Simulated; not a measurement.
# C8V2N4Zn, r2SCAN: a self-consistent calculation at fixed positions

Program: an electronic-structure code (development build), plane waves with its own PAW datasets. The cell is disordered. It was generated, and needn't be a real material.

## Input

Lengths are in Å, energies in eV and positions fractional. Keys for the starting density, mixing and convergence are left out.

```yaml
crystal:
  lattice:
    - [4.074502, 0.307967, 0.788818]
    - [-0.17241, 5.659179, 0.337126]
    - [-0.866046, -0.347274, 5.300754]
  atoms:
    - { symbol: C, position: [0.177383, 0.80858, 0.318956] }
    - { symbol: C, position: [0.919504, 0.619681, 0.502863] }
    - { symbol: C, position: [0.078195, 0.339003, 0.628804] }
    - { symbol: C, position: [0.116316, 0.37372, 0.292793] }
    - { symbol: V, position: [0.759991, 0.660516, 0.09057] }
    - { symbol: V, position: [0.826692, 0.140629, 0.953974] }
    - { symbol: "N", position: [0.312564, 0.307698, 0.000662] }
    - { symbol: "N", position: [0.070695, 0.031488, 0.548848] }
    - { symbol: "N", position: [0.381528, 0.06311, 0.218056] }
    - { symbol: "N", position: [0.056178, 0.790657, 0.754683] }
    - { symbol: C, position: [0.534431, 0.456741, 0.766792] }
    - { symbol: C, position: [0.366904, 0.921525, 0.921962] }
    - { symbol: C, position: [0.49284, 0.022341, 0.614939] }
    - { symbol: C, position: [0.482951, 0.678871, 0.52351] }
    - { symbol: Zn, position: [0.629893, 0.319188, 0.403425] }
kpoints:
  mp_grid: { grid: [4, 3, 4], shift: [0.5, 0.5, 0.0] }
magnetization:
  spin_polarized: false
scf:
  occupations: { method: fermi_dirac }
  lower_state_search: "off"
hamiltonian:
  pseudopotentials: { kind: paw }
  xc: r2scan
basis:
  ecutwfc: 500
```

## Result

- Free energy: -12673.7072 eV per cell, -844.9138 eV per atom (its zero depends on the PAW datasets)
- Energy extrapolated to zero smearing: -12673.5832 eV per cell
- Valence electrons: 90
- k-points at the start of the run: 24
- Spin: not polarised

Electrons near each atom are the smooth valence density's integral over a sphere (radii in Å: C 1.06, V 1.40, N 1.02, Zn 1.40). The spheres may overlap, only waves up to 11 Å⁻¹ are summed, and the values aren't ionic charges.

| Atom | Electrons |
|---|---|
| C 1 | 3.63 |
| C 2 | 3.78 |
| C 3 | 3.61 |
| C 4 | 3.69 |
| V 5 | 12.05 |
| V 6 | 12.14 |
| N 7 | 4.72 |
| N 8 | 4.77 |
| N 9 | 4.78 |
| N 10 | 4.74 |
| C 11 | 3.58 |
| C 12 | 3.63 |
| C 13 | 3.57 |
| C 14 | 3.64 |
| Zn 15 | 12.10 |

Long-wave Fourier components of the smooth valence density, as its integral over the cell times exp(-iG·r), in electrons:

| h k l | d, Å | Re | Im |
|---|---|---|---|
| 0 1 0 | 5.663 | 0.76 | -7.77 |
| 0 0 1 | 5.381 | 2.15 | -3.56 |
| 1 0 0 | 4.154 | -0.63 | 10.1 |
| 0 1 -1 | 3.905 | 5.93 | -3.51 |
| 0 1 1 | 3.896 | 3.53 | 7.30 |
| 1 1 0 | 3.442 | 4.43 | -2.36 |
| 1 0 1 | 3.328 | 5.73 | 11.7 |
| 1 -1 0 | 3.264 | 0.94 | -12.0 |
| 1 0 -1 | 3.250 | -0.49 | 2.27 |
| 1 1 1 | 2.924 | -9.05 | 6.44 |
| 1 1 -1 | 2.875 | -4.50 | -6.59 |
| 0 2 0 | 2.832 | -9.06 | -4.60 |
| 1 -1 1 | 2.817 | -2.39 | 7.68 |
| 1 -1 -1 | 2.766 | 13.4 | 7.18 |

This state isn't known to be the ground state.
